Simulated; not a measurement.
# V2Ca2N2, PBE0: a self-consistent calculation at fixed positions

Program: an electronic-structure code (development build), plane waves with its own PAW datasets. The cell is a known structure type with other elements put in, at an estimated volume. It was generated, and needn't be a real material.

## Input

Lengths are in Å, energies in eV and positions fractional. Keys for the starting density, mixing and convergence are left out.

```yaml
crystal:
  lattice:
    - [3.456419, 0.0, 0.0]
    - [0.0, 3.456419, 0.0]
    - [0.0, 0.0, 7.31754]
  atoms:
    - { symbol: V, position: [0.0, 0.5, 0.0839], spin: 2.0 }
    - { symbol: V, position: [0.5, 0.0, 0.9161], spin: -2.0 }
    - { symbol: Ca, position: [0.0, 0.5, 0.6503] }
    - { symbol: Ca, position: [0.5, 0.0, 0.3497] }
    - { symbol: "N", position: [0.0, 0.5, 0.33] }
    - { symbol: "N", position: [0.5, 0.0, 0.67] }
kpoints:
  mp_grid: { grid: [5, 5, 3], shift: [0, 0, 0] }
magnetization:
  spin_polarized: true
scf:
  occupations: { method: fermi_dirac }
hamiltonian:
  pseudopotentials: { kind: paw }
  xc: pbe0
basis:
  ecutwfc: 420
```

## Result

- Free energy: -10229.9293 eV per cell, -1704.9882 eV per atom (its zero depends on the PAW datasets)
- Energy extrapolated to zero smearing: -10229.9266 eV per cell
- Valence electrons: 56
- k-points at the start of the run: 12
- Spin: collinear
- Total spin moment of the cell: about 1.3 μB

Electrons near each atom are the smooth valence density's integral over a sphere (radii in Å: V 1.40, Ca 1.40, N 1.02). The spheres may overlap, only waves up to 11 Å⁻¹ are summed, and the values aren't ionic charges. The spin moments are the program's own, from other spheres that don't overlap.

| Atom | Electrons | Spin moment, μB |
|---|---|---|
| V 1 | 12.52 | 0.91 |
| V 2 | 12.52 | -0.34 |
| Ca 3 | 8.73 | 0.02 |
| Ca 4 | 8.73 | 0.02 |
| N 5 | 4.97 | -0.09 |
| N 6 | 4.97 | 0.06 |

Long-wave Fourier components of the smooth valence density, as its integral over the cell times exp(-iG·r), in electrons:

| h k l | d, Å | Re | Im |
|---|---|---|---|
| 0 0 1 | 7.317 | 5.69 | 0.03 |
| 0 0 2 | 3.659 | 0.92 | 0.10 |
| 0 1 0 | 3.456 | -0.05 | 0.00 |
| 1 0 0 | 3.456 | 0.05 | 0.00 |
| 0 1 1 | 3.125 | -0.03 | 5.44 |
| 0 1 -1 | 3.125 | -0.03 | -5.44 |
| 1 0 1 | 3.125 | 0.03 | -5.44 |
| 1 0 -1 | 3.125 | 0.03 | 5.44 |
| 0 1 2 | 2.513 | -0.01 | 16.6 |
| 0 1 -2 | 2.513 | -0.01 | -16.6 |
| 1 0 2 | 2.513 | 0.01 | -16.6 |
| 1 0 -2 | 2.513 | 0.01 | 16.6 |
| 1 1 0 | 2.444 | -28.8 | 0.00 |
| 1 -1 0 | 2.444 | -28.8 | 0.00 |

This state isn't known to be the ground state. A hybrid can settle in a wrong state on a partly filled d or f shell, so these values are doubtful.
